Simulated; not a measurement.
# Pb4Ni6S4, PBE: a self-consistent calculation at fixed positions

Program: an electronic-structure code (development build), plane waves with its own PAW datasets. The cell matches entry 9000048 of the Crystallography Open Database, at 1.025 times its volume per atom.

## Input

Lengths are in Å, energies in eV and positions fractional. Keys for the starting density, mixing and convergence are left out.

```yaml
crystal:
  lattice:
    - [8.43366799, 4.86918285, 0.0]
    - [5.62244533, 6.49224044, 4.59070241]
    - [8.43366799, 1.62305759, 4.59070241]
  atoms:
    - { symbol: Pb, position: [0.0, 0.0, 0.0] }
    - { symbol: Pb, position: [0.5, 0.5, 0.5] }
    - { symbol: Pb, position: [0.25, 0.25, 0.25] }
    - { symbol: Pb, position: [0.75, 0.75, 0.75] }
    - { symbol: Ni, position: [0.25, 0.75, 0.25] }
    - { symbol: Ni, position: [0.75, 0.25, 0.75] }
    - { symbol: Ni, position: [0.25, 0.25, 0.75] }
    - { symbol: Ni, position: [0.75, 0.75, 0.25] }
    - { symbol: Ni, position: [0.25, 0.75, 0.75] }
    - { symbol: Ni, position: [0.75, 0.25, 0.25] }
    - { symbol: S, position: [0.1425, 0.1425, 0.1425] }
    - { symbol: S, position: [0.6425, 0.6425, 0.6425] }
    - { symbol: S, position: [0.3575, 0.3575, 0.3575] }
    - { symbol: S, position: [0.8575, 0.8575, 0.8575] }
kpoints:
  mp_grid: { grid: [4, 4, 4], shift: [0.0, 0.0, 0.0] }
magnetization:
  spin_polarized: true
scf:
  occupations: { method: fermi_dirac }
hamiltonian:
  pseudopotentials: { kind: paw }
  xc: pbe
basis:
  ecutwfc: 420
```

## Result

- Free energy: -86276.1226 eV per cell, -6162.5802 eV per atom (its zero depends on the PAW datasets)
- Energy extrapolated to zero smearing: -86275.9902 eV per cell
- Valence electrons: 188
- k-points at the start of the run: 13
- Spin: collinear, with every site's spin moment under 0.01 μB

Electrons near each atom are the smooth valence density's integral over a sphere (radii in Å: Pb 1.40, Ni 1.38, S 1.32). The spheres may overlap, only waves up to 11 Å⁻¹ are summed, and the values aren't ionic charges.

| Atom | Electrons |
|---|---|
| Pb 1 | 11.99 |
| Pb 2 | 11.99 |
| Pb 3 | 12.02 |
| Pb 4 | 12.02 |
| Ni 5 | 17.66 |
| Ni 6 | 17.66 |
| Ni 7 | 17.66 |
| Ni 8 | 17.66 |
| Ni 9 | 17.66 |
| Ni 10 | 17.66 |
| S 11 | 5.35 |
| S 12 | 5.35 |
| S 13 | 5.35 |
| S 14 | 5.35 |

Long-wave Fourier components of the smooth valence density, as its integral over the cell times exp(-iG·r), in electrons:

| h k l | d, Å | Re | Im |
|---|---|---|---|
| 2 2 2 | 4.591 | -84.6 | 0.00 |
| 0 1 1 | 4.591 | 27.9 | 0.00 |
| 1 0 1 | 4.591 | 27.9 | 0.00 |
| 1 1 0 | 4.591 | 27.9 | 0.00 |
| 2 1 1 | 3.976 | -6.06 | 0.00 |
| 1 2 1 | 3.976 | -6.06 | 0.00 |
| 1 1 2 | 3.976 | -6.06 | 0.00 |
| 3 2 3 | 2.811 | 7.26 | 0.00 |
| 3 3 2 | 2.811 | 7.26 | 0.00 |
| 2 3 3 | 2.811 | 7.26 | 0.00 |
| 1 -1 0 | 2.811 | 10.5 | 0.00 |
| 0 1 -1 | 2.811 | 10.5 | 0.00 |
| 1 0 -1 | 2.811 | 10.5 | 0.00 |
| 3 4 3 | 2.397 | 18.0 | 0.00 |

This state isn't known to be the ground state.
